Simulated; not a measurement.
# Al4Pd4, PBE: a self-consistent calculation at fixed positions

Program: an electronic-structure code (development build), plane waves with its own PAW datasets. The cell is disordered. It was generated, and needn't be a real material.

## Input

Lengths are in Å, energies in eV and positions fractional. Keys for the starting density, mixing and convergence are left out.

```yaml
crystal:
  lattice:
    - [5.192743, 1.154475, 0.867261]
    - [-0.410715, 4.929517, -0.538519]
    - [0.431579, -0.316239, 5.784651]
  atoms:
    - { symbol: Al, position: [0.885646, 0.182412, 0.57466] }
    - { symbol: Al, position: [0.249725, 0.825997, 0.307207] }
    - { symbol: Al, position: [0.599885, 0.818852, 0.535711] }
    - { symbol: Al, position: [0.182483, 0.047283, 0.839739] }
    - { symbol: Pd, position: [0.614463, 0.590729, 0.916063] }
    - { symbol: Pd, position: [0.958181, 0.452768, 0.211377] }
    - { symbol: Pd, position: [0.293717, 0.436426, 0.576001] }
    - { symbol: Pd, position: [0.586047, 0.135137, 0.130945] }
kpoints:
  mp_grid: { grid: [4, 4, 3], shift: [0.0, 0.0, 0.5] }
magnetization:
  spin_polarized: false
scf:
  occupations: { method: fermi_dirac }
  lower_state_search: "off"
hamiltonian:
  pseudopotentials: { kind: paw }
  xc: pbe
basis:
  ecutwfc: 420
```

## Result

- Free energy: -30042.5499 eV per cell, -3755.3187 eV per atom (its zero depends on the PAW datasets)
- Energy extrapolated to zero smearing: -30042.4993 eV per cell
- Valence electrons: 84
- k-points at the start of the run: 26
- Spin: not polarised

Electrons near each atom are the smooth valence density's integral over a sphere (radii in Å: Al 1.40, Pd 1.40). The spheres may overlap, only waves up to 11 Å⁻¹ are summed, and the values aren't ionic charges.

| Atom | Electrons |
|---|---|
| Al 1 | 2.16 |
| Al 2 | 2.12 |
| Al 3 | 2.16 |
| Al 4 | 1.94 |
| Pd 5 | 17.21 |
| Pd 6 | 17.22 |
| Pd 7 | 17.19 |
| Pd 8 | 17.15 |

Long-wave Fourier components of the smooth valence density, as its integral over the cell times exp(-iG·r), in electrons:

| h k l | d, Å | Re | Im |
|---|---|---|---|
| 0 0 1 | 5.553 | 11.0 | -10.6 |
| 1 0 0 | 5.191 | -13.5 | 6.15 |
| 0 1 0 | 4.843 | -27.5 | -12.5 |
| 1 0 1 | 4.362 | -0.70 | 13.8 |
| 0 1 -1 | 4.075 | 15.3 | 7.51 |
| 1 1 0 | 3.859 | -10.9 | 4.20 |
| 1 0 -1 | 3.400 | -18.5 | 32.4 |
| 0 1 1 | 3.336 | -7.25 | -2.13 |
| 1 -1 0 | 3.291 | -4.43 | 5.12 |
| 1 -1 1 | 3.280 | -13.0 | 17.4 |
| 1 1 1 | 3.204 | 3.42 | -1.57 |
| 1 1 -1 | 3.135 | -3.13 | -26.0 |
| 0 0 2 | 2.776 | 1.29 | -15.3 |
| 1 0 2 | 2.743 | -21.5 | -5.14 |

This state isn't known to be the ground state.
